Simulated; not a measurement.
# Br6Pr2, PBE: a self-consistent calculation at fixed positions

Program: an electronic-structure code (development build), plane waves with its own PAW datasets. The cell matches entry 1539212 of the Crystallography Open Database, at 0.984 times its volume per atom.

## Input

Lengths are in Å, energies in eV and positions fractional. Keys for the starting density, mixing and convergence are left out.

```yaml
crystal:
  lattice:
    - [3.921413, 6.792083, 0.0]
    - [-3.921413, 6.792083, 0.0]
    - [0.0, 0.0, 4.370716]
  atoms:
    - { symbol: Br, position: [0.2971, 0.0858, 0.25] }
    - { symbol: Br, position: [0.9142, 0.3829, 0.75] }
    - { symbol: Br, position: [0.6171, 0.2971, 0.25] }
    - { symbol: Br, position: [0.7029, 0.9142, 0.75] }
    - { symbol: Br, position: [0.0858, 0.6171, 0.25] }
    - { symbol: Br, position: [0.3829, 0.7029, 0.75] }
    - { symbol: Pr, position: [0.6667, 0.6666, 0.25] }
    - { symbol: Pr, position: [0.3334, 0.3333, 0.75] }
kpoints:
  mp_grid: { grid: [3, 3, 4], shift: [0.0, 0.0, 0.0] }
magnetization:
  spin_polarized: false
scf:
  occupations: { method: fermi_dirac }
  lower_state_search: "off"
hamiltonian:
  pseudopotentials: { kind: paw }
  xc: pbe
basis:
  ecutwfc: 420
```

## Result

- Free energy: -30581.7929 eV per cell, -3822.7241 eV per atom (its zero depends on the PAW datasets)
- Energy extrapolated to zero smearing: -30581.2553 eV per cell
- Valence electrons: 68
- k-points at the start of the run: 15
- Spin: not polarised

Electrons near each atom are the smooth valence density's integral over a sphere (radii in Å: Br 1.40, Pr 1.40). The spheres may overlap, only waves up to 11 Å⁻¹ are summed, and the values aren't ionic charges.

| Atom | Electrons |
|---|---|
| Br 1 | 6.12 |
| Br 2 | 6.12 |
| Br 3 | 6.12 |
| Br 4 | 6.12 |
| Br 5 | 6.12 |
| Br 6 | 6.12 |
| Pr 7 | 10.30 |
| Pr 8 | 10.30 |

Long-wave Fourier components of the smooth valence density, as its integral over the cell times exp(-iG·r), in electrons:

| h k l | d, Å | Re | Im |
|---|---|---|---|
| 0 1 0 | 6.792 | -12.6 | 0.00 |
| 1 0 0 | 6.792 | -12.6 | 0.00 |
| 1 1 0 | 6.792 | -12.6 | 0.00 |
| 1 -1 0 | 3.921 | 5.40 | -0.01 |
| 1 2 0 | 3.921 | 5.40 | 0.00 |
| 2 1 0 | 3.921 | 5.40 | 0.00 |
| 0 1 1 | 3.675 | 5.97 | 0.00 |
| 0 1 -1 | 3.675 | -5.97 | 0.00 |
| 1 0 1 | 3.675 | 5.97 | 0.00 |
| 1 0 -1 | 3.675 | -5.97 | 0.00 |
| 1 1 1 | 3.675 | -5.97 | 0.00 |
| 1 1 -1 | 3.675 | 5.97 | 0.00 |
| 0 2 0 | 3.396 | -8.18 | 0.00 |
| 2 0 0 | 3.396 | -8.18 | 0.00 |

This state isn't known to be the ground state.
